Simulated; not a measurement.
# CsTa3O10Ca2, PBE: a self-consistent calculation at fixed positions

Program: an electronic-structure code (development build), plane waves with its own PAW datasets. The cell is strained, with displaced atoms. It was generated, and needn't be a real material.

## Input

Lengths are in Å, energies in eV and positions fractional. Keys for the starting density, mixing and convergence are left out.

```yaml
crystal:
  lattice:
    - [3.89013829, 0.00123642, 0.00861259]
    - [0.00123642, 3.97312558, -0.01922356]
    - [0.03398296, -0.07585098, 15.56409721]
  atoms:
    - { symbol: Cs, position: [0.47876951, 0.51919903, 0.50247017] }
    - { symbol: Ta, position: [0.00149023, 0.01778463, 0.9971512] }
    - { symbol: Ta, position: [0.00883355, 0.00970355, 0.27663326] }
    - { symbol: Ta, position: [0.01328809, 0.99417932, 0.71719375] }
    - { symbol: O, position: [0.02056098, 0.4933571, 0.25422759] }
    - { symbol: O, position: [0.48681455, 0.00785249, 0.25607376] }
    - { symbol: O, position: [0.99237736, 0.51207465, 0.74727226] }
    - { symbol: O, position: [0.50361327, 0.00771839, 0.74636629] }
    - { symbol: O, position: [0.98651057, 0.00098934, 0.12456642] }
    - { symbol: O, position: [0.99038481, 0.97987314, 0.87883399] }
    - { symbol: O, position: [0.00248871, 0.98896086, 0.38556239] }
    - { symbol: O, position: [0.00391429, 0.98966366, 0.60933572] }
    - { symbol: Ca, position: [0.49849676, 0.50078573, 0.14098429] }
    - { symbol: Ca, position: [0.49779053, 0.51725341, 0.85212905] }
    - { symbol: O, position: [0.98911318, 0.52366758, 0.00420032] }
    - { symbol: O, position: [0.49472517, 0.01221844, 0.99597193] }
kpoints:
  mp_grid: { grid: [5, 5, 2], shift: [0.5, 0.0, 0.0] }
magnetization:
  spin_polarized: false
scf:
  occupations: { method: gaussian, width: 0.0301 }
  lower_state_search: "off"
hamiltonian:
  pseudopotentials: { kind: paw }
  xc: pbe
basis:
  ecutwfc: 420
```

## Result

- Free energy: -44795.9042 eV per cell, -2799.7440 eV per atom (its zero depends on the PAW datasets)
- Energy extrapolated to zero smearing: -44795.9042 eV per cell
- Valence electrons: 128
- k-points at the start of the run: 26
- Spin: not polarised

Electrons near each atom are the smooth valence density's integral over a sphere (radii in Å: Cs 1.40, Ta 1.40, O 0.95, Ca 1.40). The spheres may overlap, only waves up to 11 Å⁻¹ are summed, and the values aren't ionic charges.

| Atom | Electrons |
|---|---|
| Cs 1 | 6.69 |
| Ta 2 | 12.30 |
| Ta 3 | 12.43 |
| Ta 4 | 12.33 |
| O 5 | 5.78 |
| O 6 | 5.82 |
| O 7 | 5.77 |
| O 8 | 5.80 |
| O 9 | 5.71 |
| O 10 | 5.78 |
| O 11 | 5.84 |
| O 12 | 5.86 |
| Ca 13 | 8.32 |
| Ca 14 | 8.34 |
| O 15 | 5.79 |
| O 16 | 5.84 |

Long-wave Fourier components of the smooth valence density, as its integral over the cell times exp(-iG·r), in electrons:

| h k l | d, Å | Re | Im |
|---|---|---|---|
| 0 0 1 | 15.563 | 22.0 | 0.20 |
| 0 0 2 | 7.782 | -16.1 | -0.45 |
| 0 0 3 | 5.188 | 11.0 | 0.94 |
| 0 1 0 | 3.973 | 27.6 | 1.58 |
| 0 0 4 | 3.891 | 23.5 | -0.52 |
| 1 0 0 | 3.890 | 27.3 | -1.99 |
| 0 1 -1 | 3.858 | 3.18 | -0.57 |
| 0 1 1 | 3.841 | -1.62 | -0.76 |
| 1 0 1 | 3.778 | -0.22 | 0.87 |
| 1 0 -1 | 3.770 | 1.91 | 2.16 |
| 0 1 -2 | 3.553 | -4.54 | -0.21 |
| 0 1 2 | 3.525 | -6.34 | 1.05 |
| 1 0 2 | 3.486 | -5.19 | 0.79 |
| 1 0 -2 | 3.473 | -5.33 | 1.78 |

This state isn't known to be the ground state.
